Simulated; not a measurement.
# Mn2Sn2O6, PBE: a self-consistent calculation at fixed positions

Program: an electronic-structure code (development build), plane waves with its own PAW datasets. The cell is strained, with displaced atoms. It was generated, and needn't be a real material.

## Input

Lengths are in Å, energies in eV and positions fractional. Keys for the starting density, mixing and convergence are left out.

```yaml
crystal:
  lattice:
    - [-0.006409, -3.030652, 4.425421]
    - [2.508851, -1.70734, -4.427199]
    - [3.238726, 1.709858, 4.420603]
  atoms:
    - { symbol: Mn, position: [0.634879, 0.362332, 0.094636] }
    - { symbol: Mn, position: [0.378381, 0.644427, 0.89466] }
    - { symbol: Sn, position: [0.846561, 0.161018, 0.442034] }
    - { symbol: Sn, position: [0.141257, 0.852314, 0.547224] }
    - { symbol: O, position: [0.044255, 0.566472, 0.753712] }
    - { symbol: O, position: [0.44649, 0.205744, 0.719616] }
    - { symbol: O, position: [0.780418, 0.943856, 0.730255] }
    - { symbol: O, position: [0.965683, 0.427477, 0.251884] }
    - { symbol: O, position: [0.568877, 0.781117, 0.264482] }
    - { symbol: O, position: [0.212723, 0.058533, 0.283764] }
kpoints:
  mp_grid: { grid: [4, 4, 4], shift: [0.5, 0.5, 0.0] }
magnetization:
  spin_polarized: false
scf:
  occupations: { method: fermi_dirac }
  lower_state_search: "off"
hamiltonian:
  pseudopotentials: { kind: paw }
  xc: pbe
basis:
  ecutwfc: 420
```

## Result

- Free energy: -23244.1231 eV per cell, -2324.4123 eV per atom (its zero depends on the PAW datasets)
- Energy extrapolated to zero smearing: -23243.9071 eV per cell
- Valence electrons: 94
- k-points at the start of the run: 32
- Spin: not polarised

Electrons near each atom are the smooth valence density's integral over a sphere (radii in Å: Mn 1.40, Sn 1.40, O 0.95). The spheres may overlap, only waves up to 11 Å⁻¹ are summed, and the values aren't ionic charges.

| Atom | Electrons |
|---|---|
| Mn 1 | 14.12 |
| Mn 2 | 14.17 |
| Sn 3 | 13.06 |
| Sn 4 | 12.90 |
| O 5 | 5.66 |
| O 6 | 5.73 |
| O 7 | 5.73 |
| O 8 | 5.75 |
| O 9 | 5.70 |
| O 10 | 5.73 |

Long-wave Fourier components of the smooth valence density, as its integral over the cell times exp(-iG·r), in electrons:

| h k l | d, Å | Re | Im |
|---|---|---|---|
| 0 0 1 | 4.838 | -3.22 | 0.00 |
| 0 1 0 | 4.425 | -1.10 | -0.29 |
| 1 -1 1 | 4.425 | -1.94 | 0.79 |
| 1 0 0 | 4.421 | -1.97 | 1.39 |
| 1 -1 0 | 3.918 | -12.0 | 0.10 |
| 0 1 -1 | 3.909 | -10.4 | 0.79 |
| 1 0 1 | 3.909 | -11.7 | -0.28 |
| 0 1 1 | 2.861 | -31.9 | 0.84 |
| 1 0 -1 | 2.860 | -28.6 | 2.24 |
| 1 -1 2 | 2.858 | -29.6 | -3.47 |
| 1 -2 1 | 2.684 | 22.5 | 3.41 |
| 2 -1 1 | 2.682 | 22.0 | 2.26 |
| 1 1 0 | 2.679 | 21.4 | -1.18 |
| 1 -1 -1 | 2.465 | 5.32 | 1.01 |

This state isn't known to be the ground state.
